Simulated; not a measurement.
# TlKF6Rb2, revPBE: a self-consistent calculation at fixed positions

Program: an electronic-structure code (development build), plane waves with its own PAW datasets. The cell is a known structure type with other elements put in, then strained and with its atoms displaced. It was generated, and needn't be a real material.

## Input

Lengths are in Å, energies in eV and positions fractional. Keys for the starting density, mixing and convergence are left out.

```yaml
crystal:
  lattice:
    - [6.8e-05, 4.714868, 4.760203]
    - [4.569901, 0.051833, 4.708438]
    - [4.697399, 4.7906, -0.075664]
  atoms:
    - { symbol: Tl, position: [0.996215, 0.010713, 0.000755] }
    - { symbol: K, position: [0.515876, 0.485523, 0.497747] }
    - { symbol: F, position: [0.780361, 0.214678, 0.249824] }
    - { symbol: F, position: [0.237885, 0.769622, 0.21649] }
    - { symbol: F, position: [0.225915, 0.767408, 0.755304] }
    - { symbol: F, position: [0.764435, 0.222739, 0.777251] }
    - { symbol: F, position: [0.235514, 0.235177, 0.764567] }
    - { symbol: F, position: [0.760352, 0.783458, 0.227475] }
    - { symbol: Rb, position: [0.242988, 0.259122, 0.249963] }
    - { symbol: Rb, position: [0.742202, 0.749523, 0.750206] }
kpoints:
  mp_grid: { grid: [4, 4, 3], shift: [0.0, 0.5, 0.0] }
magnetization:
  spin_polarized: false
scf:
  occupations: { method: fermi_dirac }
  lower_state_search: "off"
hamiltonian:
  pseudopotentials: { kind: paw }
  xc: revpbe
basis:
  ecutwfc: 420
```

## Result

- Free energy: -24406.7148 eV per cell, -2440.6715 eV per atom (its zero depends on the PAW datasets)
- Energy extrapolated to zero smearing: -24406.7148 eV per cell
- Valence electrons: 82
- k-points at the start of the run: 24
- Spin: not polarised

Electrons near each atom are the smooth valence density's integral over a sphere (radii in Å: Tl 1.40, K 1.40, F 0.96, Rb 1.40). The spheres may overlap, only waves up to 11 Å⁻¹ are summed, and the values aren't ionic charges.

| Atom | Electrons |
|---|---|
| Tl 1 | 11.27 |
| K 2 | 7.93 |
| F 3 | 6.71 |
| F 4 | 6.68 |
| F 5 | 6.67 |
| F 6 | 6.69 |
| F 7 | 6.68 |
| F 8 | 6.68 |
| Rb 9 | 7.44 |
| Rb 10 | 7.44 |

Long-wave Fourier components of the smooth valence density, as its integral over the cell times exp(-iG·r), in electrons:

| h k l | d, Å | Re | Im |
|---|---|---|---|
| 0 0 1 | 5.546 | 7.31 | -0.04 |
| 1 1 1 | 5.429 | 6.70 | -0.45 |
| 1 0 0 | 5.428 | 7.36 | 0.88 |
| 0 1 0 | 5.348 | 8.69 | -1.21 |
| 1 1 0 | 4.771 | 17.2 | 0.56 |
| 1 0 1 | 4.726 | 17.2 | -1.09 |
| 0 1 1 | 4.631 | 17.0 | 0.00 |
| 1 0 -1 | 3.369 | 11.3 | -0.12 |
| 0 1 -1 | 3.365 | 12.0 | 1.43 |
| 1 1 2 | 3.353 | 11.6 | -0.73 |
| 2 1 1 | 3.350 | 11.2 | -0.33 |
| 1 2 1 | 3.279 | 11.2 | 0.30 |
| 1 -1 0 | 3.264 | 11.4 | 2.33 |
| 1 1 -1 | 2.899 | 0.72 | 0.11 |

This state isn't known to be the ground state.
